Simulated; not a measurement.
# F6ZnMn, r2SCAN: a self-consistent calculation at fixed positions

Program: an electronic-structure code (development build), plane waves with its own PAW datasets. The cell is a known structure type with other elements put in, then strained and with its atoms displaced. It was generated, and needn't be a real material.

## Input

Lengths are in Å, energies in eV and positions fractional. Keys for the starting density, mixing and convergence are left out.

```yaml
crystal:
  lattice:
    - [2.525011, 4.346683, -0.007296]
    - [-2.46021, 4.309271, -0.011705]
    - [-0.017535, -2.895431, 4.586199]
  atoms:
    - { symbol: F, position: [0.214162, 0.663103, 0.764148] }
    - { symbol: F, position: [0.926167, 0.211771, 0.767067] }
    - { symbol: F, position: [0.603713, 0.925798, 0.765425] }
    - { symbol: F, position: [0.733659, 0.392266, 0.223503] }
    - { symbol: F, position: [0.10082, 0.732687, 0.214557] }
    - { symbol: F, position: [0.373472, 0.093004, 0.245444] }
    - { symbol: Zn, position: [0.012252, 0.985972, 0.027339] }
    - { symbol: Mn, position: [0.500985, 0.480694, 0.503144] }
kpoints:
  mp_grid: { grid: [4, 5, 4], shift: [0.0, 0.0, 0.5] }
magnetization:
  spin_polarized: false
scf:
  occupations: { method: fermi_dirac, width: 0.0227 }
  lower_state_search: "off"
hamiltonian:
  pseudopotentials: { kind: paw }
  xc: r2scan
basis:
  ecutwfc: 500
```

## Result

- Free energy: -12084.8935 eV per cell, -1510.6117 eV per atom (its zero depends on the PAW datasets)
- Energy extrapolated to zero smearing: -12084.8735 eV per cell
- Valence electrons: 69
- k-points at the start of the run: 40
- Spin: not polarised

Electrons near each atom are the smooth valence density's integral over a sphere (radii in Å: F 0.96, Zn 1.40, Mn 1.40). The spheres may overlap, only waves up to 11 Å⁻¹ are summed, and the values aren't ionic charges.

| Atom | Electrons |
|---|---|
| F 1 | 6.71 |
| F 2 | 6.65 |
| F 3 | 6.65 |
| F 4 | 6.66 |
| F 5 | 6.75 |
| F 6 | 6.70 |
| Zn 7 | 13.02 |
| Mn 8 | 13.99 |

Long-wave Fourier components of the smooth valence density, as its integral over the cell times exp(-iG·r), in electrons:

| h k l | d, Å | Re | Im |
|---|---|---|---|
| 0 0 1 | 4.580 | 2.03 | -1.25 |
| 1 0 0 | 4.144 | -0.22 | -2.08 |
| 1 1 -1 | 4.133 | 0.35 | -0.49 |
| 0 1 0 | 4.092 | 1.28 | 0.37 |
| 1 0 -1 | 3.675 | 23.5 | -0.78 |
| 1 1 0 | 3.654 | 23.6 | 1.79 |
| 0 1 -1 | 3.646 | 22.4 | 0.68 |
| 1 1 -2 | 2.696 | 13.3 | 5.69 |
| 1 0 1 | 2.694 | 15.9 | -0.33 |
| 0 1 1 | 2.677 | 14.1 | 4.20 |
| 2 1 -1 | 2.513 | 1.34 | 0.59 |
| 1 -1 0 | 2.492 | 1.70 | -4.18 |
| 1 2 -1 | 2.481 | 4.61 | 2.96 |
| 1 0 -2 | 2.324 | -2.68 | 3.64 |

This state isn't known to be the ground state.
